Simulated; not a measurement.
# Hg2H2W8, PBE: a self-consistent calculation at fixed positions

Program: an electronic-structure code (development build), plane waves with its own PAW datasets. The cell is a known structure type with other elements put in, then strained and with its atoms displaced. It was generated, and needn't be a real material.

## Input

Lengths are in Å, energies in eV and positions fractional. Keys for the starting density, mixing and convergence are left out.

```yaml
crystal:
  lattice:
    - [-0.006343, 6.546474, -0.048028]
    - [6.12014, -3.27923, -0.021192]
    - [2.218028, 0.035674, -5.128673]
  atoms:
    - { symbol: Hg, position: [0.500232, 0.517328, 0.996376] }
    - { symbol: Hg, position: [0.020762, 0.50501, 0.498689] }
    - { symbol: H, position: [0.192745, 0.003563, 0.739929] }
    - { symbol: H, position: [0.808146, 0.996879, 0.252974] }
    - { symbol: W, position: [0.187926, 0.188711, 0.964218] }
    - { symbol: W, position: [0.986959, 0.800776, 0.525937] }
    - { symbol: W, position: [0.81193, 0.798483, 0.033922] }
    - { symbol: W, position: [0.998004, 0.187919, 0.474357] }
    - { symbol: W, position: [0.493156, 0.234747, 0.510098] }
    - { symbol: W, position: [0.253262, 0.75842, 0.976166] }
    - { symbol: W, position: [0.523415, 0.770152, 0.473214] }
    - { symbol: W, position: [0.759023, 0.24471, 0.025041] }
kpoints:
  mp_grid: { grid: [3, 3, 4], shift: [0.5, 0.0, 0.0] }
magnetization:
  spin_polarized: false
scf:
  occupations: { method: fermi_dirac }
  lower_state_search: "off"
hamiltonian:
  pseudopotentials: { kind: paw }
  xc: pbe
basis:
  ecutwfc: 420
```

## Result

- Free energy: -110713.5346 eV per cell, -9226.1279 eV per atom (its zero depends on the PAW datasets)
- Energy extrapolated to zero smearing: -110713.3761 eV per cell
- Valence electrons: 154
- k-points at the start of the run: 19
- Spin: not polarised

Electrons near each atom are the smooth valence density's integral over a sphere (radii in Å: Hg 1.40, H 0.66, W 1.40). The spheres may overlap, only waves up to 11 Å⁻¹ are summed, and the values aren't ionic charges.

| Atom | Electrons |
|---|---|
| Hg 1 | 19.58 |
| Hg 2 | 19.57 |
| H 3 | 0.70 |
| H 4 | 0.73 |
| W 5 | 12.54 |
| W 6 | 12.64 |
| W 7 | 12.85 |
| W 8 | 12.70 |
| W 9 | 12.02 |
| W 10 | 12.05 |
| W 11 | 12.13 |
| W 12 | 12.03 |

Long-wave Fourier components of the smooth valence density, as its integral over the cell times exp(-iG·r), in electrons:

| h k l | d, Å | Re | Im |
|---|---|---|---|
| 1 -1 0 | 5.670 | 9.05 | 3.43 |
| 1 0 0 | 5.632 | 9.73 | 0.05 |
| 0 1 0 | 5.596 | -13.2 | 2.97 |
| 0 0 1 | 5.112 | -0.39 | -0.86 |
| 0 1 1 | 4.881 | -1.38 | 1.23 |
| 1 0 1 | 4.272 | -14.5 | 0.60 |
| 1 -1 -1 | 4.220 | 16.8 | -0.69 |
| 1 -1 1 | 3.479 | 27.1 | 0.56 |
| 1 0 -1 | 3.434 | -28.2 | -0.17 |
| 1 1 1 | 3.318 | 28.5 | -5.13 |
| 1 -2 -1 | 3.308 | -25.0 | -1.30 |
| 2 -1 0 | 3.273 | -16.4 | 1.97 |
| 1 -2 0 | 3.252 | 7.74 | -4.16 |
| 1 1 0 | 3.231 | 6.10 | 0.07 |

This state isn't known to be the ground state.
